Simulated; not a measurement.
# PtRh, PBE: a self-consistent calculation at fixed positions

Program: an electronic-structure code (development build), plane waves with its own PAW datasets. The system is an isolated atom, molecule or cluster in a periodic box.

## Input

Lengths are in Å, energies in eV and positions fractional. Keys for the starting density, mixing and convergence are left out.

```yaml
crystal:
  lattice:
    - [7.757181, 0.0, 0.0]
    - [0.0, 9.70289, 0.0]
    - [0.0, 0.0, 9.42851]
  atoms:
    - { symbol: Pt, position: [0.827864, 0.997823, 0.373199] }
    - { symbol: Rh, position: [0.65387, 0.197157, 0.554991] }
kpoints:
  mp_grid: { grid: [1, 1, 1], shift: [0.0, 0.0, 0.0] }
magnetization:
  spin_polarized: false
scf:
  occupations: { method: fermi_dirac }
  lower_state_search: "off"
hamiltonian:
  pseudopotentials: { kind: paw }
  xc: pbe
basis:
  ecutwfc: 420
```

## Result

- Free energy: -18916.6442 eV per cell, -9458.3221 eV per atom (its zero depends on the PAW datasets)
- Energy extrapolated to zero smearing: -18916.3028 eV per cell
- Valence electrons: 35
- k-points at the start of the run: 1
- Spin: not polarised

Electrons near each atom are the smooth valence density's integral over a sphere (radii in Å: Pt 1.40, Rh 1.40). The spheres may overlap, only waves up to 11 Å⁻¹ are summed, and the values aren't ionic charges.

| Atom | Electrons |
|---|---|
| Pt 1 | 16.48 |
| Rh 2 | 15.63 |

Long-wave Fourier components of the smooth valence density, as its integral over the cell times exp(-iG·r), in electrons:

| h k l | d, Å | Re | Im |
|---|---|---|---|
| 0 1 0 | 9.703 | 22.5 | -14.9 |
| 0 0 1 | 9.428 | -27.1 | -6.86 |
| 1 0 0 | 7.757 | -1.02 | 27.6 |
| 0 1 1 | 6.762 | -11.2 | 3.55 |
| 0 1 -1 | 6.762 | -21.0 | 23.3 |
| 1 1 0 | 6.059 | 16.0 | 26.0 |
| 1 -1 0 | 6.059 | -6.85 | 10.0 |
| 1 0 1 | 5.990 | 8.53 | -29.3 |
| 1 0 -1 | 5.990 | -3.08 | -13.3 |
| 1 1 1 | 5.097 | -7.10 | -22.1 |
| 1 1 -1 | 5.097 | -18.3 | -18.0 |
| 1 -1 1 | 5.097 | 18.5 | -15.3 |
| 1 -1 -1 | 5.097 | -2.76 | 3.92 |
| 0 2 0 | 4.851 | 3.73 | -8.39 |

This state isn't known to be the ground state.
